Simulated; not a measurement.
# F8Ag2Na2, r2SCAN: a self-consistent calculation at fixed positions

Program: an electronic-structure code (development build), plane waves with its own PAW datasets. The cell is disordered. It was generated, and needn't be a real material.

## Input

Lengths are in Å, energies in eV and positions fractional. Keys for the starting density, mixing and convergence are left out.

```yaml
crystal:
  lattice:
    - [5.739566, 0.909555, -0.102213]
    - [0.070339, 5.72305, -0.013687]
    - [0.706579, -0.119541, 5.399436]
  atoms:
    - { symbol: F, position: [0.120333, 0.336446, 0.251527] }
    - { symbol: F, position: [0.835544, 0.193458, 0.240968] }
    - { symbol: F, position: [0.359375, 0.052754, 0.266968] }
    - { symbol: F, position: [0.286414, 0.553401, 0.109668] }
    - { symbol: F, position: [0.486435, 0.553501, 0.826085] }
    - { symbol: F, position: [0.099326, 0.978817, 0.144049] }
    - { symbol: F, position: [0.296433, 0.266013, 0.522414] }
    - { symbol: F, position: [0.580343, 0.37288, 0.089899] }
    - { symbol: Ag, position: [0.722597, 0.59426, 0.415756] }
    - { symbol: Ag, position: [0.963424, 0.352107, 0.843723] }
    - { symbol: Na, position: [0.691545, 0.907303, 0.93054] }
    - { symbol: Na, position: [0.181899, 0.76666, 0.553899] }
kpoints:
  mp_grid: { grid: [3, 3, 4], shift: [0.0, 0.0, 0.5] }
magnetization:
  spin_polarized: false
scf:
  occupations: { method: fermi_dirac, width: 0.0958 }
  lower_state_search: "off"
hamiltonian:
  pseudopotentials: { kind: paw }
  xc: r2scan
basis:
  ecutwfc: 500
```

## Result

- Free energy: -24643.4646 eV per cell, -2053.6220 eV per atom (its zero depends on the PAW datasets)
- Energy extrapolated to zero smearing: -24643.3563 eV per cell
- Valence electrons: 112
- k-points at the start of the run: 18
- Spin: not polarised

Electrons near each atom are the smooth valence density's integral over a sphere (radii in Å: F 0.96, Ag 1.40, Na 1.40). The spheres may overlap, only waves up to 11 Å⁻¹ are summed, and the values aren't ionic charges.

| Atom | Electrons |
|---|---|
| F 1 | 6.56 |
| F 2 | 6.57 |
| F 3 | 6.55 |
| F 4 | 6.53 |
| F 5 | 6.61 |
| F 6 | 6.57 |
| F 7 | 6.58 |
| F 8 | 6.58 |
| Ag 9 | 17.76 |
| Ag 10 | 17.75 |
| Na 11 | 8.13 |
| Na 12 | 8.14 |

Long-wave Fourier components of the smooth valence density, as the integral over the cell of the density times exp(-iG·r), in electrons:

| h k l | d, Å | Re | Im |
|---|---|---|---|
| 1 0 0 | 5.692 | 7.26 | 2.41 |
| 0 1 0 | 5.637 | -22.4 | -11.8 |
| 0 0 1 | 5.411 | 5.32 | -14.3 |
| 1 1 0 | 4.402 | -1.53 | -22.6 |
| 1 0 1 | 4.163 | -1.32 | 7.48 |
| 0 1 -1 | 3.987 | 7.98 | -4.32 |
| 0 1 1 | 3.825 | -0.43 | -18.6 |
| 1 0 -1 | 3.718 | 5.21 | 0.49 |
| 1 -1 0 | 3.700 | 6.14 | 4.36 |
| 1 1 1 | 3.510 | 8.61 | 4.46 |
| 1 1 -1 | 3.327 | 10.2 | 8.11 |
| 1 -1 1 | 3.208 | -19.8 | 14.2 |
| 1 -1 -1 | 2.920 | 6.50 | 28.9 |
| 2 0 0 | 2.846 | -12.2 | -6.85 |

This state isn't known to be the ground state.
